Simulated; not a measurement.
# O2PtBSr, r2SCAN: a self-consistent calculation at fixed positions

Program: an electronic-structure code (development build), plane waves with its own PAW datasets. The cell is a crystal's, with a point defect. It was generated, and needn't be a real material.

## Input

Lengths are in Å, energies in eV and positions fractional. Keys for the starting density, mixing and convergence are left out.

```yaml
crystal:
  lattice:
    - [3.82532, -0.051277, -0.00723]
    - [-0.051277, 3.794512, 0.01609]
    - [-0.00723, 0.01609, 3.814751]
  atoms:
    - { symbol: O, position: [0.492359, 0.994551, 0.012593] }
    - { symbol: O, position: [0.986019, 0.50229, 0.002638] }
    - { symbol: Pt, position: [0.004027, 0.994614, 0.481638] }
    - { symbol: B, position: [0.99941, 0.988048, 0.99064] }
    - { symbol: Sr, position: [0.492233, 0.503022, 0.497349] }
kpoints:
  mp_grid: { grid: [5, 5, 5], shift: [0.0, 0.0, 0.5] }
magnetization:
  spin_polarized: false
scf:
  occupations: { method: fermi_dirac }
  lower_state_search: "off"
hamiltonian:
  pseudopotentials: { kind: paw }
  xc: r2scan
basis:
  ecutwfc: 500
```

## Result

- Free energy: -17382.0191 eV per cell, -3476.4038 eV per atom (its zero depends on the PAW datasets)
- Energy extrapolated to zero smearing: -17381.9996 eV per cell
- Valence electrons: 43
- k-points at the start of the run: 63
- Spin: not polarised

Electrons near each atom are the smooth valence density's integral over a sphere (radii in Å: O 0.95, Pt 1.40, B 1.15, Sr 1.40). The spheres may overlap, only waves up to 11 Å⁻¹ are summed, and the values aren't ionic charges.

| Atom | Electrons |
|---|---|
| O 1 | 5.60 |
| O 2 | 5.60 |
| Pt 3 | 17.72 |
| B 4 | 3.33 |
| Sr 5 | 8.38 |

Long-wave Fourier components of the smooth valence density, as its integral over the cell times exp(-iG·r), in electrons:

| h k l | d, Å | Re | Im |
|---|---|---|---|
| 1 0 0 | 3.824 | 8.76 | -0.41 |
| 0 0 1 | 3.815 | -7.27 | -1.97 |
| 0 1 0 | 3.793 | 8.73 | 0.92 |
| 1 -1 0 | 2.730 | 6.78 | -0.87 |
| 1 0 -1 | 2.706 | -4.80 | 1.36 |
| 0 1 1 | 2.701 | -4.80 | -1.40 |
| 1 0 1 | 2.696 | -4.88 | -0.13 |
| 0 1 -1 | 2.679 | -4.88 | 1.11 |
| 1 1 0 | 2.658 | 6.48 | -0.35 |
| 1 -1 -1 | 2.229 | -16.8 | 0.39 |
| 1 -1 1 | 2.211 | -16.7 | -0.76 |
| 1 1 1 | 2.184 | -16.4 | -1.19 |
| 1 1 -1 | 2.177 | -16.3 | -0.06 |
| 2 0 0 | 1.912 | 13.8 | 0.64 |

This state isn't known to be the ground state.
